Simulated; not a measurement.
# C4Nd2, r2SCAN with spin-orbit coupling: a self-consistent calculation at fixed positions

Program: an electronic-structure code (development build), plane waves with its own PAW datasets. The cell is a known structure type with other elements put in, at an estimated volume. It was generated, and needn't be a real material.

## Input

Lengths are in Å, energies in eV and positions fractional. Keys for the starting density, mixing and convergence are left out.

```yaml
crystal:
  lattice:
    - [0.0, 3.759906, 0.0]
    - [3.759906, 0.0, 0.0]
    - [3.759906, 3.759906, -6.344202]
  atoms:
    - { symbol: C, position: [0.396, 0.396, 0.104] }
    - { symbol: C, position: [0.396, 0.396, 0.604] }
    - { symbol: C, position: [0.604, 0.604, 0.396] }
    - { symbol: C, position: [0.604, 0.604, 0.896] }
    - { symbol: Nd, position: [0.0, 0.0, 0.0], spin: 3, spin_axis: [0.45421, 0.45421, -0.76641] }
    - { symbol: Nd, position: [0.0, 0.0, 0.5], spin: 3, spin_axis: [0.45421, 0.45421, -0.76641] }
kpoints:
  mp_grid: { grid: [6, 6, 3], shift: [0.0, 0.0, 0.5] }
magnetization:
  noncollinear: true
  spin_orbit: true
scf:
  occupations: { method: fermi_dirac }
hamiltonian:
  pseudopotentials: { kind: paw_fr }
  xc: r2scan
basis:
  ecutwfc: 500
```

## Result

- Free energy: -15667.1864 eV per cell, -2611.1977 eV per atom (its zero depends on the PAW datasets)
- Energy extrapolated to zero smearing: -15667.1480 eV per cell
- Valence electrons: 44
- k-points at the start of the run: 34
- Spin: spinor wavefunctions
- Total spin moment of the cell: about (2.9, 2.9, -4.8) μB

Electrons near each atom are the smooth valence density's integral over a sphere (radii in Å: C 1.06, Nd 1.40). The spheres may overlap, only waves up to 11 Å⁻¹ are summed, and the values aren't ionic charges. The spin moments are the program's own, under a smooth weight round each atom that overlaps its neighbours', so an atom can show some of a neighbour's spin and they needn't add up to the total.

| Atom | Electrons | Spin moment (x, y, z), μB |
|---|---|---|
| C 1 | 4.20 | 0.01, 0.01, -0.01 |
| C 2 | 4.20 | 0.01, 0.01, -0.01 |
| C 3 | 4.20 | 0.01, 0.01, -0.01 |
| C 4 | 4.20 | 0.01, 0.01, -0.01 |
| Nd 5 | 11.54 | 1.31, 1.31, -2.20 |
| Nd 6 | 11.54 | 1.31, 1.31, -2.20 |

Long-wave Fourier components of the smooth valence density, as its integral over the cell times exp(-iG·r), in electrons:

| h k l | d, Å | Re | Im |
|---|---|---|---|
| 0 1 0 | 3.235 | 6.23 | 0.00 |
| 0 1 2 | 3.235 | 6.23 | 0.00 |
| 1 0 0 | 3.235 | 6.23 | 0.00 |
| 1 0 2 | 3.235 | 6.23 | 0.00 |
| 0 0 2 | 3.172 | 16.1 | 0.00 |
| 1 1 2 | 2.659 | 19.6 | 0.00 |
| 1 -1 0 | 2.659 | 19.6 | 0.00 |
| 1 1 0 | 2.038 | 7.92 | 0.00 |
| 1 1 4 | 2.038 | 7.92 | 0.00 |
| 1 -1 2 | 2.038 | 7.92 | 0.00 |
| 1 -1 -2 | 2.038 | 7.92 | 0.00 |
| 0 2 2 | 1.880 | 9.52 | 0.00 |
| 2 0 2 | 1.880 | 9.52 | 0.00 |
| 0 1 4 | 1.843 | 6.37 | 0.00 |

This state isn't known to be the ground state. An open f shell has many self-consistent states, and a run often ends in a higher one.
